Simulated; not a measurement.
# Ge2Zn2Na4, a composed functional: a self-consistent calculation at fixed positions

Program: an electronic-structure code (development build), plane waves with its own PAW datasets. The cell is strained, with displaced atoms. It was generated, and needn't be a real material.

## Input

Lengths are in Å, energies in eV and positions fractional. Keys for the starting density, mixing and convergence are left out.

```yaml
crystal:
  lattice:
    - [4.661866, 3.699987, 0.039825]
    - [4.6163, -3.643536, 0.131301]
    - [-0.102394, 0.06781, -5.502549]
  atoms:
    - { symbol: Ge, position: [0.765201, 0.234547, 0.752034] }
    - { symbol: Ge, position: [0.225044, 0.778529, 0.252637] }
    - { symbol: Zn, position: [0.495815, 0.502974, 0.001357] }
    - { symbol: Zn, position: [0.497514, 0.498067, 0.500811] }
    - { symbol: Na, position: [0.311481, 0.033587, 0.749357] }
    - { symbol: Na, position: [0.687716, 0.965957, 0.249586] }
    - { symbol: Na, position: [0.037512, 0.317246, 0.250239] }
    - { symbol: Na, position: [0.965886, 0.695366, 0.751643] }
kpoints:
  mp_grid: { grid: [3, 3, 4], shift: [0.5, 0.5, 0.0] }
magnetization:
  spin_polarized: false
scf:
  occupations: { method: fermi_dirac }
  lower_state_search: "off"
hamiltonian:
  pseudopotentials: { kind: paw }
  xc:
    exchange: { pbe: { weight: 1.0, kappa: 0.862, mu: 0.2612 } }
    correlation: pbe
basis:
  ecutwfc: 420
```

## Result

- Free energy: -21274.6880 eV per cell, -2659.3360 eV per atom (its zero depends on the PAW datasets)
- Energy extrapolated to zero smearing: -21274.6728 eV per cell
- Valence electrons: 88
- k-points at the start of the run: 19
- Spin: not polarised

Electrons near each atom are the smooth valence density's integral over a sphere (radii in Å: Ge 1.40, Zn 1.40, Na 1.40). The spheres may overlap, only waves up to 11 Å⁻¹ are summed, and the values aren't ionic charges.

| Atom | Electrons |
|---|---|
| Ge 1 | 12.95 |
| Ge 2 | 12.93 |
| Zn 3 | 11.30 |
| Zn 4 | 11.27 |
| Na 5 | 8.26 |
| Na 6 | 8.25 |
| Na 7 | 8.24 |
| Na 8 | 8.26 |

Long-wave Fourier components of the smooth valence density, as its integral over the cell times exp(-iG·r), in electrons:

| h k l | d, Å | Re | Im |
|---|---|---|---|
| 1 0 0 | 5.793 | -8.69 | -0.54 |
| 0 1 0 | 5.720 | -8.23 | 0.19 |
| 0 0 1 | 5.498 | 0.00 | -0.04 |
| 1 1 0 | 4.636 | 26.6 | 0.52 |
| 0 1 -1 | 4.051 | -11.9 | 0.41 |
| 1 0 -1 | 3.995 | 12.0 | 0.87 |
| 1 0 1 | 3.981 | -11.9 | -0.29 |
| 0 1 1 | 3.882 | 11.5 | -0.27 |
| 1 -1 0 | 3.671 | -7.14 | -1.13 |
| 1 1 -1 | 3.611 | 0.12 | -0.68 |
| 1 1 1 | 3.481 | -0.25 | 0.54 |
| 1 -1 1 | 3.089 | 21.4 | 0.40 |
| 1 -1 -1 | 3.018 | -21.3 | 0.39 |
| 2 0 0 | 2.896 | 0.71 | -0.73 |

This state isn't known to be the ground state.
